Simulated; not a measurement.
# K3Se2O8H, PBE: a self-consistent calculation at fixed positions

Program: an electronic-structure code (development build), plane waves with its own PAW datasets. The cell is a known structure type with other elements put in, at an estimated volume. It was generated, and needn't be a real material.

## Input

Lengths are in Å, energies in eV and positions fractional. Keys for the starting density, mixing and convergence are left out.

```yaml
crystal:
  lattice:
    - [5.205048, 3.050548, 0.0]
    - [5.205048, -3.050548, 0.0]
    - [3.083725, 0.0, -7.46319]
  atoms:
    - { symbol: K, position: [0.0, 0.0, 0.0] }
    - { symbol: K, position: [0.19761, 0.19761, 0.39275] }
    - { symbol: K, position: [0.80239, 0.80239, 0.60725] }
    - { symbol: Se, position: [0.42686, 0.42686, 0.76527] }
    - { symbol: Se, position: [0.57314, 0.57314, 0.23473] }
    - { symbol: O, position: [0.6978, 0.27512, 0.30896] }
    - { symbol: O, position: [0.72488, 0.3022, 0.69104] }
    - { symbol: O, position: [0.3022, 0.72488, 0.69104] }
    - { symbol: O, position: [0.27512, 0.6978, 0.30896] }
    - { symbol: O, position: [0.3905, 0.3905, 0.9789] }
    - { symbol: O, position: [0.6095, 0.6095, 0.0211] }
    - { symbol: O, position: [0.28748, 0.28748, 0.7374] }
    - { symbol: O, position: [0.71252, 0.71252, 0.2626] }
    - { symbol: H, position: [0.5, 0.5, 0.0] }
kpoints:
  mp_grid: { grid: [4, 4, 3], shift: [0.0, 0.0, 0.0] }
magnetization:
  spin_polarized: false
scf:
  occupations: { method: fermi_dirac }
  lower_state_search: "off"
hamiltonian:
  pseudopotentials: { kind: paw }
  xc: pbe
basis:
  ecutwfc: 420
```

## Result

- Free energy: -20102.7509 eV per cell, -1435.9108 eV per atom (its zero depends on the PAW datasets)
- Energy extrapolated to zero smearing: -20102.7509 eV per cell
- Valence electrons: 108
- k-points at the start of the run: 17
- Spin: not polarised

Electrons near each atom are the smooth valence density's integral over a sphere (radii in Å: K 1.40, Se 1.40, O 0.95, H 0.66). The spheres may overlap, only waves up to 11 Å⁻¹ are summed, and the values aren't ionic charges.

| Atom | Electrons |
|---|---|
| K 1 | 7.80 |
| K 2 | 7.79 |
| K 3 | 7.79 |
| Se 4 | 19.70 |
| Se 5 | 19.70 |
| O 6 | 5.92 |
| O 7 | 5.92 |
| O 8 | 5.92 |
| O 9 | 5.92 |
| O 10 | 5.94 |
| O 11 | 5.94 |
| O 12 | 5.92 |
| O 13 | 5.92 |
| H 14 | 0.82 |

Long-wave Fourier components of the smooth valence density, as the integral over the cell of the density times exp(-iG·r), in electrons:

| h k l | d, Å | Re | Im |
|---|---|---|---|
| 0 0 1 | 7.463 | 1.32 | 0.00 |
| 0 1 0 | 5.152 | -29.5 | 0.00 |
| 1 0 0 | 5.152 | -29.5 | 0.00 |
| 1 1 1 | 5.007 | -16.4 | 0.00 |
| 1 1 0 | 4.811 | 26.6 | 0.00 |
| 0 1 1 | 4.715 | 8.81 | 0.00 |
| 1 0 1 | 4.715 | 8.81 | 0.00 |
| 0 1 -1 | 3.885 | -19.3 | 0.00 |
| 1 0 -1 | 3.885 | -19.3 | 0.00 |
| 0 0 2 | 3.732 | -29.2 | 0.00 |
| 1 1 2 | 3.714 | -14.1 | 0.00 |
| 1 1 -1 | 3.483 | 35.1 | 0.00 |
| 0 1 2 | 3.367 | 36.5 | 0.00 |
| 1 0 2 | 3.367 | 36.5 | 0.00 |

This state isn't known to be the ground state.
